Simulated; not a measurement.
# PrCuB3, BLYP: a self-consistent calculation at fixed positions

Program: an electronic-structure code (development build), plane waves with its own PAW datasets. The cell is a known structure type with other elements put in, then strained and with its atoms displaced. It was generated, and needn't be a real material.

## Input

Lengths are in Å, energies in eV and positions fractional. Keys for the starting density, mixing and convergence are left out.

```yaml
crystal:
  lattice:
    - [0.010926, 3.658274, -0.004229]
    - [3.63797, 0.010926, -0.003419]
    - [1.828708, 1.839869, -4.570262]
  atoms:
    - { symbol: Pr, position: [0.13424, 0.139542, 0.708428] }
    - { symbol: Cu, position: [0.519777, 0.518313, 0.966184] }
    - { symbol: B, position: [0.899525, 0.400866, 0.194944] }
    - { symbol: B, position: [0.40668, 0.893955, 0.199588] }
    - { symbol: B, position: [0.724604, 0.737158, 0.521364] }
kpoints:
  mp_grid: { grid: [5, 5, 4], shift: [0.0, 0.0, 0.5] }
magnetization:
  spin_polarized: false
scf:
  occupations: { method: fermi_dirac }
  lower_state_search: "off"
hamiltonian:
  pseudopotentials: { kind: paw }
  xc: blyp
basis:
  ecutwfc: 420
```

## Result

- Free energy: -14054.7179 eV per cell, -2810.9436 eV per atom (its zero depends on the PAW datasets)
- Energy extrapolated to zero smearing: -14054.5472 eV per cell
- Valence electrons: 41
- k-points at the start of the run: 50
- Spin: not polarised

Electrons near each atom are the smooth valence density's integral over a sphere (radii in Å: Pr 1.40, Cu 1.40, B 1.15). The spheres may overlap, only waves up to 11 Å⁻¹ are summed, and the values aren't ionic charges.

| Atom | Electrons |
|---|---|
| Pr 1 | 10.59 |
| Cu 2 | 19.43 |
| B 3 | 2.55 |
| B 4 | 2.55 |
| B 5 | 2.65 |

Long-wave Fourier components of the smooth valence density, as its integral over the cell times exp(-iG·r), in electrons:

| h k l | d, Å | Re | Im |
|---|---|---|---|
| 0 0 1 | 4.566 | 13.4 | 8.31 |
| 1 0 1 | 3.399 | -11.6 | 2.61 |
| 1 0 0 | 3.393 | -11.2 | -1.33 |
| 0 1 1 | 3.382 | -11.6 | 2.25 |
| 0 1 0 | 3.377 | -11.2 | -1.59 |
| 1 1 1 | 2.587 | 16.7 | 0.21 |
| 1 -1 0 | 2.572 | 16.7 | 0.18 |
| 1 0 2 | 2.343 | -15.3 | -1.81 |
| 1 0 -1 | 2.337 | -14.9 | 1.80 |
| 0 1 2 | 2.337 | -15.2 | -1.81 |
| 0 1 -1 | 2.333 | -15.0 | 1.77 |
| 0 0 2 | 2.283 | 8.19 | 2.30 |
| 1 1 2 | 2.254 | 9.72 | 6.71 |
| 1 1 0 | 2.248 | 10.3 | -7.69 |

This state isn't known to be the ground state.
